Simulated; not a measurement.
# La2Co2O6, r2SCAN +U: a self-consistent calculation at fixed positions

Program: an electronic-structure code (development build), plane waves with its own PAW datasets. The cell matches entry 4124852 of the Crystallography Open Database, at 0.983 times its volume per atom.

## Input

Lengths are in Å, energies in eV and positions fractional. Keys for the starting density, mixing and convergence are left out.

```yaml
crystal:
  lattice:
    - [3.79815728, 0.0, 0.0]
    - [0.0, 7.59631457, 0.0]
    - [0.0, 0.0, 3.79815728]
  atoms:
    - { symbol: La, position: [0.0, 0.0, 0.0] }
    - { symbol: La, position: [0.0, 0.5, 0.0] }
    - { symbol: Co, position: [0.5, 0.25, 0.5], spin: 3.0 }
    - { symbol: Co, position: [0.5, 0.75, 0.5], spin: 3.0 }
    - { symbol: O, position: [0.5, 0.25, 0.0] }
    - { symbol: O, position: [0.5, 0.75, 0.0] }
    - { symbol: O, position: [0.0, 0.25, 0.5] }
    - { symbol: O, position: [0.0, 0.75, 0.5] }
    - { symbol: O, position: [0.5, 0.0, 0.5] }
    - { symbol: O, position: [0.5, 0.5, 0.5] }
kpoints:
  mp_grid: { grid: [5, 3, 5], shift: [0.5, 0.5, 0.5] }
magnetization:
  spin_polarized: true
scf:
  occupations: { method: fermi_dirac }
hamiltonian:
  pseudopotentials: { kind: paw }
  xc: r2scan
  hubbard: { projectors: atomic, sites: [{ species: Co, l: d, u_eff: 2.37 }] }
basis:
  ecutwfc: 500
```

## Result

- Free energy: -26211.2457 eV per cell, -2621.1246 eV per atom (its zero depends on the PAW datasets)
- Energy extrapolated to zero smearing: -26211.2355 eV per cell
- Valence electrons: 92
- k-points at the start of the run: 38 (the crystal's symmetry wasn't imposed)
- Spin: collinear
- Total spin moment of the cell: about 4.0 μB

Electrons near each atom are the smooth valence density's integral over a sphere (radii in Å: La 1.40, Co 1.39, O 0.95). The spheres may overlap, only waves up to 11 Å⁻¹ are summed, and the values aren't ionic charges. The spin moments are the program's own, from other spheres that don't overlap.

| Atom | Electrons | Spin moment, μB |
|---|---|---|
| La 1 | 8.14 | 0.00 |
| La 2 | 8.14 | 0.00 |
| Co 3 | 17.94 | 1.92 |
| Co 4 | 17.94 | 1.92 |
| O 5 | 5.77 | -0.03 |
| O 6 | 5.77 | -0.03 |
| O 7 | 5.77 | -0.03 |
| O 8 | 5.77 | -0.03 |
| O 9 | 5.77 | -0.03 |
| O 10 | 5.77 | -0.03 |

Long-wave Fourier components of the smooth valence density, as its integral over the cell times exp(-iG·r), in electrons:

| h k l | d, Å | Re | Im |
|---|---|---|---|
| 0 2 0 | 3.798 | -26.4 | 0.00 |
| 0 0 1 | 3.798 | -26.4 | 0.00 |
| 1 0 0 | 3.798 | -26.4 | 0.00 |
| 0 1 1 | 3.397 | 0.00 | -0.02 |
| 0 1 -1 | 3.397 | 0.00 | 0.02 |
| 0 2 1 | 2.686 | 21.5 | 0.00 |
| 0 2 -1 | 2.686 | 21.5 | 0.00 |
| 1 2 0 | 2.686 | 21.4 | 0.00 |
| 1 -2 0 | 2.686 | 21.5 | 0.00 |
| 1 0 1 | 2.686 | 21.5 | 0.00 |
| 1 0 -1 | 2.686 | 21.5 | 0.00 |
| 1 1 1 | 2.532 | 0.00 | -0.04 |
| 1 1 -1 | 2.532 | 0.00 | 0.04 |
| 1 -1 1 | 2.532 | 0.00 | 0.06 |

This state isn't known to be the ground state.
